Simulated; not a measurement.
# TmRu2Os2, PBE: a self-consistent calculation at fixed positions

Program: an electronic-structure code (development build), plane waves with its own PAW datasets. The cell is a known structure type with other elements put in, then strained and with its atoms displaced. It was generated, and needn't be a real material.

## Input

Lengths are in Å, energies in eV and positions fractional. Keys for the starting density, mixing and convergence are left out.

```yaml
crystal:
  lattice:
    - [0.002116, 4.086195, 0.019537]
    - [4.10821, 0.002116, 0.028074]
    - [2.022435, 2.02138, -4.751487]
  atoms:
    - { symbol: Tm, position: [0.994202, 0.990669, 0.018744] }
    - { symbol: Ru, position: [0.747146, 0.259167, 0.504437] }
    - { symbol: Ru, position: [0.249622, 0.755367, 0.499029] }
    - { symbol: Os, position: [0.391983, 0.375035, 0.243364] }
    - { symbol: Os, position: [0.611109, 0.607395, 0.757256] }
kpoints:
  mp_grid: { grid: [5, 5, 4], shift: [0.5, 0.5, 0.0] }
magnetization:
  spin_polarized: false
scf:
  occupations: { method: fermi_dirac }
  lower_state_search: "off"
hamiltonian:
  pseudopotentials: { kind: paw }
  xc: pbe
basis:
  ecutwfc: 420
```

## Result

- Free energy: -47435.8318 eV per cell, -9487.1664 eV per atom (its zero depends on the PAW datasets)
- Energy extrapolated to zero smearing: -47435.6100 eV per cell
- Valence electrons: 87
- k-points at the start of the run: 51
- Spin: not polarised

Electrons near each atom are the smooth valence density's integral over a sphere (radii in Å: Tm 1.40, Ru 1.40, Os 1.40). The spheres may overlap, only waves up to 11 Å⁻¹ are summed, and the values aren't ionic charges.

| Atom | Electrons |
|---|---|
| Tm 1 | 20.99 |
| Ru 2 | 15.90 |
| Ru 3 | 15.86 |
| Os 4 | 15.63 |
| Os 5 | 15.63 |

Long-wave Fourier components of the smooth valence density, as its integral over the cell times exp(-iG·r), in electrons:

| h k l | d, Å | Re | Im |
|---|---|---|---|
| 0 0 1 | 4.775 | -5.50 | -2.01 |
| 0 1 0 | 3.792 | 0.96 | 0.13 |
| 1 0 0 | 3.770 | 0.48 | 0.81 |
| 0 1 1 | 3.755 | 2.96 | -1.91 |
| 1 0 1 | 3.744 | 2.72 | -1.26 |
| 1 1 1 | 2.898 | 14.1 | 1.29 |
| 1 -1 0 | 2.896 | 14.2 | -2.54 |
| 0 1 -1 | 2.533 | 23.2 | 3.01 |
| 1 0 -1 | 2.523 | 23.2 | 2.10 |
| 0 1 2 | 2.500 | 23.0 | -1.91 |
| 1 0 2 | 2.500 | 24.5 | -2.91 |
| 1 1 0 | 2.496 | 32.0 | 0.87 |
| 1 -1 1 | 2.479 | 29.5 | -1.23 |
| 1 -1 -1 | 2.473 | 30.7 | 2.29 |

This state isn't known to be the ground state.
